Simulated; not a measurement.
# Mg2I2F2, r2SCAN: a self-consistent calculation at fixed positions

Program: an electronic-structure code (development build), plane waves with its own PAW datasets. The cell is a known structure type with other elements put in, at an estimated volume. It was generated, and needn't be a real material.

## Input

Lengths are in Å, energies in eV and positions fractional. Keys for the starting density, mixing and convergence are left out.

```yaml
crystal:
  lattice:
    - [4.316618, 0.0, 0.0]
    - [0.0, 4.316618, 0.0]
    - [0.0, 0.0, 7.384811]
  atoms:
    - { symbol: Mg, position: [0.25, 0.25, 0.1704] }
    - { symbol: Mg, position: [0.75, 0.75, 0.8296] }
    - { symbol: I, position: [0.25, 0.25, 0.6522] }
    - { symbol: I, position: [0.75, 0.75, 0.3478] }
    - { symbol: F, position: [0.75, 0.25, 0.0] }
    - { symbol: F, position: [0.25, 0.75, 0.0] }
kpoints:
  mp_grid: { grid: [4, 4, 3], shift: [0.5, 0.5, 0.0] }
magnetization:
  spin_polarized: false
scf:
  occupations: { method: gaussian, width: 0.0315 }
  lower_state_search: "off"
hamiltonian:
  pseudopotentials: { kind: paw }
  xc: r2scan
basis:
  ecutwfc: 500
```

## Result

- Free energy: -20534.1602 eV per cell, -3422.3600 eV per atom (its zero depends on the PAW datasets)
- Energy extrapolated to zero smearing: -20534.1602 eV per cell
- Valence electrons: 68
- k-points at the start of the run: 6
- Spin: not polarised

Electrons near each atom are the smooth valence density's integral over a sphere (radii in Å: Mg 1.40, I 1.40, F 0.96). The spheres may overlap, only waves up to 11 Å⁻¹ are summed, and the values aren't ionic charges.

| Atom | Electrons |
|---|---|
| Mg 1 | 8.39 |
| Mg 2 | 8.39 |
| I 3 | 15.12 |
| I 4 | 15.12 |
| F 5 | 6.68 |
| F 6 | 6.68 |

Long-wave Fourier components of the smooth valence density, as its integral over the cell times exp(-iG·r), in electrons:

| h k l | d, Å | Re | Im |
|---|---|---|---|
| 0 0 1 | 7.385 | 4.43 | 0.00 |
| 0 1 1 | 3.727 | 6.36 | 0.00 |
| 0 1 -1 | 3.727 | -6.36 | 0.00 |
| 1 0 1 | 3.727 | 6.36 | 0.00 |
| 1 0 -1 | 3.727 | -6.36 | 0.00 |
| 0 0 2 | 3.692 | -4.01 | 0.00 |
| 1 1 0 | 3.052 | -23.3 | 0.00 |
| 1 -1 0 | 3.052 | 23.3 | 0.00 |
| 1 1 1 | 2.821 | 15.2 | 0.00 |
| 1 1 -1 | 2.821 | 15.2 | 0.00 |
| 1 -1 1 | 2.821 | -15.2 | 0.00 |
| 1 -1 -1 | 2.821 | -15.2 | 0.00 |
| 0 1 2 | 2.806 | -29.3 | 0.00 |
| 0 1 -2 | 2.806 | 29.3 | 0.00 |

This state isn't known to be the ground state.
